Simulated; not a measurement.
# Th4Mg8, a composed functional: a self-consistent calculation at fixed positions

Program: an electronic-structure code (development build), plane waves with its own PAW datasets. The cell is strained, with displaced atoms. It was generated, and needn't be a real material.

## Input

Lengths are in Å, energies in eV and positions fractional. Keys for the starting density, mixing and convergence are left out.

```yaml
crystal:
  lattice:
    - [-4.333307, -0.000118, 4.335065]
    - [4.335487, 0.000467, 4.337245]
    - [0.000585, 8.671998, 0.000348]
  atoms:
    - { symbol: Th, position: [0.005419, 0.00106, 0.022044] }
    - { symbol: Th, position: [0.472766, 0.519796, 0.478876] }
    - { symbol: Th, position: [0.995299, 0.551656, 0.2439] }
    - { symbol: Th, position: [0.514698, 0.979447, 0.717193] }
    - { symbol: Mg, position: [0.03203, 0.188387, 0.604331] }
    - { symbol: Mg, position: [0.543224, 0.755362, 0.145171] }
    - { symbol: Mg, position: [0.288849, 0.514362, 0.882649] }
    - { symbol: Mg, position: [0.780892, 0.99137, 0.402259] }
    - { symbol: Mg, position: [0.193174, 0.907664, 0.363087] }
    - { symbol: Mg, position: [0.735333, 0.50801, 0.904663] }
    - { symbol: Mg, position: [0.010758, 0.730126, 0.629867] }
    - { symbol: Mg, position: [0.535579, 0.246293, 0.112589] }
kpoints:
  mp_grid: { grid: [3, 3, 2], shift: [0.0, 0.5, 0.0] }
magnetization:
  spin_polarized: false
scf:
  occupations: { method: fermi_dirac }
  lower_state_search: "off"
hamiltonian:
  pseudopotentials: { kind: paw }
  xc: { exchange: pbe, correlation: vwn5 }
basis:
  ecutwfc: 420
```

## Result

- Free energy: -68850.1518 eV per cell, -5737.5127 eV per atom (its zero depends on the PAW datasets)
- Energy extrapolated to zero smearing: -68849.9515 eV per cell
- Valence electrons: 128
- k-points at the start of the run: 10
- Spin: not polarised

Electrons near each atom are the smooth valence density's integral over a sphere (radii in Å: Th 1.40, Mg 1.40). The spheres may overlap, only waves up to 11 Å⁻¹ are summed, and the values aren't ionic charges.

| Atom | Electrons |
|---|---|
| Th 1 | 8.53 |
| Th 2 | 8.55 |
| Th 3 | 8.65 |
| Th 4 | 8.50 |
| Mg 5 | 9.00 |
| Mg 6 | 9.06 |
| Mg 7 | 8.94 |
| Mg 8 | 9.13 |
| Mg 9 | 9.29 |
| Mg 10 | 9.01 |
| Mg 11 | 9.02 |
| Mg 12 | 8.98 |

Long-wave Fourier components of the smooth valence density, as its integral over the cell times exp(-iG·r), in electrons:

| h k l | d, Å | Re | Im |
|---|---|---|---|
| 0 0 1 | 8.672 | -1.84 | -4.96 |
| 0 1 0 | 6.133 | 1.81 | 12.5 |
| 1 0 0 | 6.130 | 2.42 | 1.91 |
| 0 1 1 | 5.007 | -8.74 | -9.94 |
| 0 1 -1 | 5.007 | -18.0 | 0.96 |
| 1 0 -1 | 5.005 | -15.9 | 1.89 |
| 1 0 1 | 5.005 | -9.09 | 7.81 |
| 1 1 0 | 4.336 | 11.4 | 5.03 |
| 0 0 2 | 4.336 | 6.26 | -3.90 |
| 1 -1 0 | 4.334 | 5.84 | -0.35 |
| 1 1 1 | 3.878 | -2.61 | -6.56 |
| 1 1 -1 | 3.878 | -3.48 | 1.14 |
| 1 -1 -1 | 3.877 | 2.48 | -6.62 |
| 1 -1 1 | 3.877 | -2.87 | -3.77 |

This state isn't known to be the ground state.
